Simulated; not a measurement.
# Ga2Rb2Se4, PBE: a self-consistent calculation at fixed positions

Program: an electronic-structure code (development build), plane waves with its own PAW datasets. The cell is a known structure type with other elements put in, then strained and with its atoms displaced. It was generated, and needn't be a real material.

## Input

Lengths are in Å, energies in eV and positions fractional. Keys for the starting density, mixing and convergence are left out.

```yaml
crystal:
  lattice:
    - [3.848713, 6.071773, -0.003476]
    - [3.619932, -5.932673, -0.205394]
    - [2.47274, -0.046631, -5.469503]
  atoms:
    - { symbol: Ga, position: [0.991232, 0.999567, 0.752079] }
    - { symbol: Ga, position: [0.000639, 0.994181, 0.256768] }
    - { symbol: Rb, position: [0.355458, 0.642129, 0.745964] }
    - { symbol: Rb, position: [0.650534, 0.353723, 0.256715] }
    - { symbol: Se, position: [0.293988, 0.081366, 0.91472] }
    - { symbol: Se, position: [0.923101, 0.72171, 0.587516] }
    - { symbol: Se, position: [0.717491, 0.924143, 0.086799] }
    - { symbol: Se, position: [0.072847, 0.283732, 0.405834] }
kpoints:
  mp_grid: { grid: [3, 3, 4], shift: [0.5, 0.0, 0.0] }
magnetization:
  spin_polarized: false
scf:
  occupations: { method: fermi_dirac }
  lower_state_search: "off"
hamiltonian:
  pseudopotentials: { kind: paw }
  xc: pbe
basis:
  ecutwfc: 420
```

## Result

- Free energy: -35983.2785 eV per cell, -4497.9098 eV per atom (its zero depends on the PAW datasets)
- Energy extrapolated to zero smearing: -35983.2785 eV per cell
- Valence electrons: 108
- k-points at the start of the run: 19
- Spin: not polarised

Electrons near each atom are the smooth valence density's integral over a sphere (radii in Å: Ga 1.40, Rb 1.40, Se 1.40). The spheres may overlap, only waves up to 11 Å⁻¹ are summed, and the values aren't ionic charges.

| Atom | Electrons |
|---|---|
| Ga 1 | 12.58 |
| Ga 2 | 12.69 |
| Rb 3 | 7.44 |
| Rb 4 | 7.44 |
| Se 5 | 15.12 |
| Se 6 | 15.35 |
| Se 7 | 15.20 |
| Se 8 | 15.27 |

Long-wave Fourier components of the smooth valence density, as the integral over the cell of the density times exp(-iG·r), in electrons:

| h k l | d, Å | Re | Im |
|---|---|---|---|
| 1 -1 0 | 5.996 | 34.6 | 0.34 |
| 1 0 0 | 5.984 | 33.5 | 1.30 |
| 0 1 0 | 5.740 | 34.0 | -0.03 |
| 0 0 1 | 5.396 | -0.31 | -0.60 |
| 1 0 1 | 5.052 | -9.83 | -1.58 |
| 0 1 1 | 5.036 | 7.74 | -0.68 |
| 1 -1 -1 | 4.083 | -15.0 | -0.31 |
| 1 -1 1 | 3.943 | 13.8 | 0.40 |
| 1 1 1 | 3.658 | -3.50 | 0.30 |
| 2 -1 0 | 3.511 | 20.8 | 2.16 |
| 1 0 -1 | 3.422 | -35.9 | 0.71 |
| 1 -2 0 | 3.363 | 20.3 | -1.77 |
| 1 1 0 | 3.357 | -1.25 | 1.70 |
| 0 1 -1 | 3.334 | 35.1 | -0.62 |

This state isn't known to be the ground state.
